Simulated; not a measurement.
# Pr2Ag4Si4, PBE: a self-consistent calculation at fixed positions

Program: an electronic-structure code (development build), plane waves with its own PAW datasets. The cell matches entry 1509706 of the Crystallography Open Database, at 1.014 times its volume per atom.

## Input

Lengths are in Å, energies in eV and positions fractional. Keys for the starting density, mixing and convergence are left out.

```yaml
crystal:
  lattice:
    - [0.0, 0.0, 10.72861767]
    - [4.25427864, 0.0, 0.0]
    - [0.0, 4.25427864, 0.0]
  atoms:
    - { symbol: Pr, position: [0.0, 0.0, 0.0], spin: 2.0 }
    - { symbol: Pr, position: [0.5, 0.5, 0.5], spin: -2.0 }
    - { symbol: Ag, position: [0.25, 0.0, 0.5] }
    - { symbol: Ag, position: [0.75, 0.5, 0.0] }
    - { symbol: Ag, position: [0.25, 0.5, 0.0] }
    - { symbol: Ag, position: [0.75, 0.0, 0.5] }
    - { symbol: Si, position: [0.378, 0.0, 0.0] }
    - { symbol: Si, position: [0.878, 0.5, 0.5] }
    - { symbol: Si, position: [0.122, 0.5, 0.5] }
    - { symbol: Si, position: [0.622, 0.0, 0.0] }
kpoints:
  mp_grid: { grid: [2, 4, 4], shift: [0.0, 0.5, 0.5] }
magnetization:
  spin_polarized: true
scf:
  occupations: { method: fermi_dirac }
hamiltonian:
  pseudopotentials: { kind: paw }
  xc: pbe
basis:
  ecutwfc: 420
```

## Result

- Free energy: -46778.3612 eV per cell, -4677.8361 eV per atom (its zero depends on the PAW datasets)
- Energy extrapolated to zero smearing: -46778.1595 eV per cell
- Valence electrons: 118
- k-points at the start of the run: 16 (the crystal's symmetry wasn't imposed)
- Spin: collinear
- Total spin moment of the cell: about 0.0 μB

Electrons near each atom are the smooth valence density's integral over a sphere (radii in Å: Pr 1.40, Ag 1.40, Si 1.40). The spheres may overlap, only waves up to 11 Å⁻¹ are summed, and the values aren't ionic charges. The spin moments are the program's own, from other spheres that don't overlap.

| Atom | Electrons | Spin moment, μB |
|---|---|---|
| Pr 1 | 10.39 | 2.16 |
| Pr 2 | 10.39 | -2.16 |
| Ag 3 | 18.32 | 0.00 |
| Ag 4 | 18.32 | 0.00 |
| Ag 5 | 18.32 | 0.00 |
| Ag 6 | 18.32 | 0.00 |
| Si 7 | 3.42 | 0.01 |
| Si 8 | 3.42 | -0.01 |
| Si 9 | 3.42 | -0.01 |
| Si 10 | 3.42 | 0.01 |

Long-wave Fourier components of the smooth valence density, as its integral over the cell times exp(-iG·r), in electrons:

| h k l | d, Å | Re | Im |
|---|---|---|---|
| 2 0 0 | 5.364 | -46.3 | 0.00 |
| 1 0 1 | 3.955 | 9.80 | 0.00 |
| 1 0 -1 | 3.955 | 9.80 | 0.00 |
| 1 1 0 | 3.955 | 9.80 | 0.00 |
| 1 -1 0 | 3.955 | 9.80 | 0.00 |
| 0 1 1 | 3.008 | -35.2 | 0.00 |
| 0 1 -1 | 3.008 | -35.2 | 0.00 |
| 3 0 1 | 2.737 | 11.8 | 0.00 |
| 3 0 -1 | 2.737 | 11.8 | 0.00 |
| 3 1 0 | 2.737 | 11.8 | 0.00 |
| 3 -1 0 | 2.737 | 11.8 | 0.00 |
| 4 0 0 | 2.682 | 52.5 | 0.00 |
| 2 1 1 | 2.624 | 54.3 | 0.00 |
| 2 1 -1 | 2.624 | 54.3 | 0.00 |

This state isn't known to be the ground state. An open f shell has many self-consistent states, and a run often ends in a higher one.
